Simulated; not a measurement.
# SmBi2O4Br, PBE: a self-consistent calculation at fixed positions

Program: an electronic-structure code (development build), plane waves with its own PAW datasets. The cell is a known structure type with other elements put in, at an estimated volume. It was generated, and needn't be a real material.

## Input

Lengths are in Å, energies in eV and positions fractional. Keys for the starting density, mixing and convergence are left out.

```yaml
crystal:
  lattice:
    - [3.85725027, 0.0, 0.0]
    - [0.0, 3.85725027, 0.0]
    - [0.0, 0.0, 9.15906163]
  atoms:
    - { symbol: Sm, position: [0.0, 0.0, 0.0] }
    - { symbol: Bi, position: [0.5, 0.5, 0.7293] }
    - { symbol: Bi, position: [0.5, 0.5, 0.2707] }
    - { symbol: O, position: [0.5, 0.0, 0.854] }
    - { symbol: O, position: [0.0, 0.5, 0.854] }
    - { symbol: O, position: [0.5, 0.0, 0.146] }
    - { symbol: O, position: [0.0, 0.5, 0.146] }
    - { symbol: Br, position: [0.0, 0.0, 0.5] }
kpoints:
  mp_grid: { grid: [5, 5, 2], shift: [0.5, 0.5, 0.0] }
magnetization:
  spin_polarized: true
scf:
  occupations: { method: fermi_dirac, width: 0.1121 }
hamiltonian:
  pseudopotentials: { kind: paw }
  xc: pbe
basis:
  ecutwfc: 420
```

## Result

- Free energy: -38095.0301 eV per cell, -4761.8788 eV per atom (its zero depends on the PAW datasets)
- Energy extrapolated to zero smearing: -38094.9282 eV per cell
- Valence electrons: 77
- k-points at the start of the run: 12
- Spin: collinear
- Total spin moment of the cell: about 5.0 μB

Electrons near each atom are the smooth valence density's integral over a sphere (radii in Å: Sm 1.40, Bi 1.40, O 0.95, Br 1.40). The spheres may overlap, only waves up to 11 Å⁻¹ are summed, and the values aren't ionic charges. The spin moments are the program's own, from other spheres that don't overlap.

| Atom | Electrons | Spin moment, μB |
|---|---|---|
| Sm 1 | 13.89 | 4.92 |
| Bi 2 | 12.73 | 0.00 |
| Bi 3 | 12.73 | 0.00 |
| O 4 | 5.71 | -0.03 |
| O 5 | 5.71 | -0.03 |
| O 6 | 5.71 | -0.03 |
| O 7 | 5.71 | -0.03 |
| Br 8 | 6.08 | 0.00 |

Long-wave Fourier components of the smooth valence density, as its integral over the cell times exp(-iG·r), in electrons:

| h k l | d, Å | Re | Im |
|---|---|---|---|
| 0 0 1 | 9.159 | 19.0 | 0.00 |
| 0 0 2 | 4.580 | -9.95 | 0.00 |
| 0 1 0 | 3.857 | -4.56 | 0.00 |
| 1 0 0 | 3.857 | -4.56 | 0.00 |
| 0 1 1 | 3.555 | 8.83 | 0.00 |
| 0 1 -1 | 3.555 | 8.83 | 0.00 |
| 1 0 1 | 3.555 | 8.83 | 0.00 |
| 1 0 -1 | 3.555 | 8.83 | 0.00 |
| 0 0 3 | 3.053 | -4.94 | 0.00 |
| 0 1 2 | 2.950 | 26.2 | 0.00 |
| 0 1 -2 | 2.950 | 26.2 | 0.00 |
| 1 0 2 | 2.950 | 26.2 | 0.00 |
| 1 0 -2 | 2.950 | 26.2 | 0.00 |
| 1 1 0 | 2.728 | 7.37 | 0.00 |

This state isn't known to be the ground state. An open f shell has many self-consistent states, and a run often ends in a higher one.
